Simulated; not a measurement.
# K4Cd4, a composed functional: a self-consistent calculation at fixed positions

Program: an electronic-structure code (development build), plane waves with its own PAW datasets. The cell is a known structure type with other elements put in, then strained and with its atoms displaced. It was generated, and needn't be a real material.

## Input

Lengths are in Å, energies in eV and positions fractional. Keys for the starting density, mixing and convergence are left out.

```yaml
crystal:
  lattice:
    - [-6.39335, -0.053006, 0.084905]
    - [-0.107315, -3.83046, 5.204046]
    - [-0.036712, 4.239744, 5.525421]
  atoms:
    - { symbol: K, position: [0.718929, 0.285289, 0.011856] }
    - { symbol: K, position: [0.250299, 0.012718, 0.323286] }
    - { symbol: K, position: [0.775375, 0.938819, 0.646838] }
    - { symbol: K, position: [0.264533, 0.694223, 0.987284] }
    - { symbol: Cd, position: [0.728468, 0.790806, 0.203204] }
    - { symbol: Cd, position: [0.232592, 0.230004, 0.784607] }
    - { symbol: Cd, position: [0.978402, 0.49058, 0.507886] }
    - { symbol: Cd, position: [0.496981, 0.498086, 0.498532] }
kpoints:
  mp_grid: { grid: [3, 3, 3], shift: [0.0, 0.5, 0.5] }
magnetization:
  spin_polarized: false
scf:
  occupations: { method: gaussian, width: 0.0201 }
  lower_state_search: "off"
hamiltonian:
  pseudopotentials: { kind: paw }
  xc:
    exchange: { pbe: { weight: 1.0, kappa: 0.644, mu: 0.1838 } }
    correlation: lda
basis:
  ecutwfc: 420
```

## Result

- Free energy: -39301.6594 eV per cell, -4912.7074 eV per atom (its zero depends on the PAW datasets)
- Energy extrapolated to zero smearing: -39301.6594 eV per cell
- Valence electrons: 116
- k-points at the start of the run: 14
- Spin: not polarised

Electrons near each atom are the smooth valence density's integral over a sphere (radii in Å: K 1.40, Cd 1.40). The spheres may overlap, only waves up to 11 Å⁻¹ are summed, and the values aren't ionic charges.

| Atom | Electrons |
|---|---|
| K 1 | 7.86 |
| K 2 | 7.85 |
| K 3 | 7.85 |
| K 4 | 7.85 |
| Cd 5 | 18.79 |
| Cd 6 | 18.80 |
| Cd 7 | 18.78 |
| Cd 8 | 18.76 |

Long-wave Fourier components of the smooth valence density, as its integral over the cell times exp(-iG·r), in electrons:

| h k l | d, Å | Re | Im |
|---|---|---|---|
| 0 0 1 | 6.690 | -20.0 | 0.39 |
| 1 0 0 | 6.391 | -1.60 | 1.84 |
| 0 1 0 | 6.205 | -19.0 | 0.20 |
| 0 1 1 | 5.351 | 55.0 | -3.22 |
| 1 0 1 | 4.625 | 19.1 | 3.99 |
| 1 0 -1 | 4.617 | -24.3 | -7.65 |
| 1 1 0 | 4.521 | -21.3 | -3.17 |
| 1 -1 0 | 4.386 | 23.6 | 4.10 |
| 1 1 1 | 4.160 | 0.13 | 1.32 |
| 1 -1 -1 | 4.048 | -1.75 | -0.16 |
| 0 1 -1 | 4.026 | -3.21 | 4.31 |
| 1 1 -1 | 3.435 | 8.64 | 4.02 |
| 1 -1 1 | 3.378 | -8.45 | 4.64 |
| 0 1 2 | 3.360 | -26.7 | -0.92 |

This state isn't known to be the ground state.
